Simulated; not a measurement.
# Cu4O8Ag4, PBE +U: a self-consistent calculation at fixed positions

Program: an electronic-structure code (development build), plane waves with its own PAW datasets. The cell matches entry 3000419 of the Crystallography Open Database, at 1.004 times its volume per atom.

## Input

Lengths are in Å, energies in eV and positions fractional. Keys for the starting density, mixing and convergence are left out.

```yaml
crystal:
  lattice:
    - [6.0863731, 0.0, 0.0]
    - [-1.52159327, 2.63547565, 0.0]
    - [0.0, 0.0, 12.41207544]
  atoms:
    - { symbol: Cu, position: [0.0, 0.0, 0.0] }
    - { symbol: Cu, position: [0.5, 0.0, 0.0] }
    - { symbol: Cu, position: [0.0, 0.0, 0.5] }
    - { symbol: Cu, position: [0.5, 0.0, 0.5] }
    - { symbol: O, position: [0.166665, 0.66667, 0.08333] }
    - { symbol: O, position: [0.666665, 0.66667, 0.08333] }
    - { symbol: O, position: [0.333335, 0.33333, 0.58333] }
    - { symbol: O, position: [0.833335, 0.33333, 0.58333] }
    - { symbol: O, position: [0.166665, 0.66667, 0.41667] }
    - { symbol: O, position: [0.666665, 0.66667, 0.41667] }
    - { symbol: O, position: [0.333335, 0.33333, 0.91667] }
    - { symbol: O, position: [0.833335, 0.33333, 0.91667] }
    - { symbol: Ag, position: [0.166665, 0.66667, 0.25] }
    - { symbol: Ag, position: [0.666665, 0.66667, 0.25] }
    - { symbol: Ag, position: [0.333335, 0.33333, 0.75] }
    - { symbol: Ag, position: [0.833335, 0.33333, 0.75] }
kpoints:
  mp_grid: { grid: [4, 7, 2], shift: [0.0, 0.0, 0.0] }
magnetization:
  spin_polarized: true
scf:
  occupations: { method: fermi_dirac }
hamiltonian:
  pseudopotentials: { kind: paw }
  xc: pbe
  hubbard:
    projectors: all-electron-ortho-atomic
    sites: [{ species: Cu, l: d, u_eff: 2.26 }]
basis:
  ecutwfc: 420
```

## Result

- Free energy: -61385.2735 eV per cell, -3836.5796 eV per atom (its zero depends on the PAW datasets)
- Energy extrapolated to zero smearing: -61385.1599 eV per cell
- Valence electrons: 200
- k-points at the start of the run: 30
- Spin: collinear
- Total spin moment of the cell: about 6.7 μB

Electrons near each atom are the smooth valence density's integral over a sphere (radii in Å: Cu 1.40, O 0.95, Ag 1.40). The spheres may overlap, only waves up to 11 Å⁻¹ are summed, and the values aren't ionic charges. The spin moments are the program's own, from other spheres that don't overlap.

| Atom | Electrons | Spin moment, μB |
|---|---|---|
| Cu 1 | 18.93 | 0.77 |
| Cu 2 | 18.93 | 0.77 |
| Cu 3 | 18.93 | 0.77 |
| Cu 4 | 18.93 | 0.77 |
| O 5 | 5.59 | 0.39 |
| O 6 | 5.59 | 0.39 |
| O 7 | 5.59 | 0.39 |
| O 8 | 5.59 | 0.39 |
| O 9 | 5.59 | 0.39 |
| O 10 | 5.59 | 0.39 |
| O 11 | 5.59 | 0.39 |
| O 12 | 5.59 | 0.39 |
| Ag 13 | 18.09 | 0.06 |
| Ag 14 | 18.09 | 0.06 |
| Ag 15 | 18.09 | 0.06 |
| Ag 16 | 18.09 | 0.06 |

Long-wave Fourier components of the smooth valence density, as the integral over the cell of the density times exp(-iG·r), in electrons:

| h k l | d, Å | Re | Im |
|---|---|---|---|
| 0 0 2 | 6.206 | 24.7 | 0.00 |
| 0 0 4 | 3.103 | 92.0 | 0.00 |
| 2 0 0 | 2.635 | 15.4 | 0.00 |
| 2 -1 0 | 2.635 | 15.4 | 0.00 |
| 0 1 0 | 2.635 | 15.4 | 0.00 |
| 2 0 1 | 2.578 | -52.1 | 0.00 |
| 2 0 -1 | 2.578 | 52.1 | 0.00 |
| 2 -1 1 | 2.578 | 52.1 | 0.00 |
| 2 -1 -1 | 2.578 | -52.1 | 0.00 |
| 0 1 1 | 2.578 | 52.1 | 0.00 |
| 0 1 -1 | 2.578 | -52.1 | 0.00 |
| 2 0 2 | 2.426 | 65.2 | 0.00 |
| 2 0 -2 | 2.426 | 65.2 | 0.00 |
| 0 1 2 | 2.426 | 65.2 | 0.00 |

This state isn't known to be the ground state.
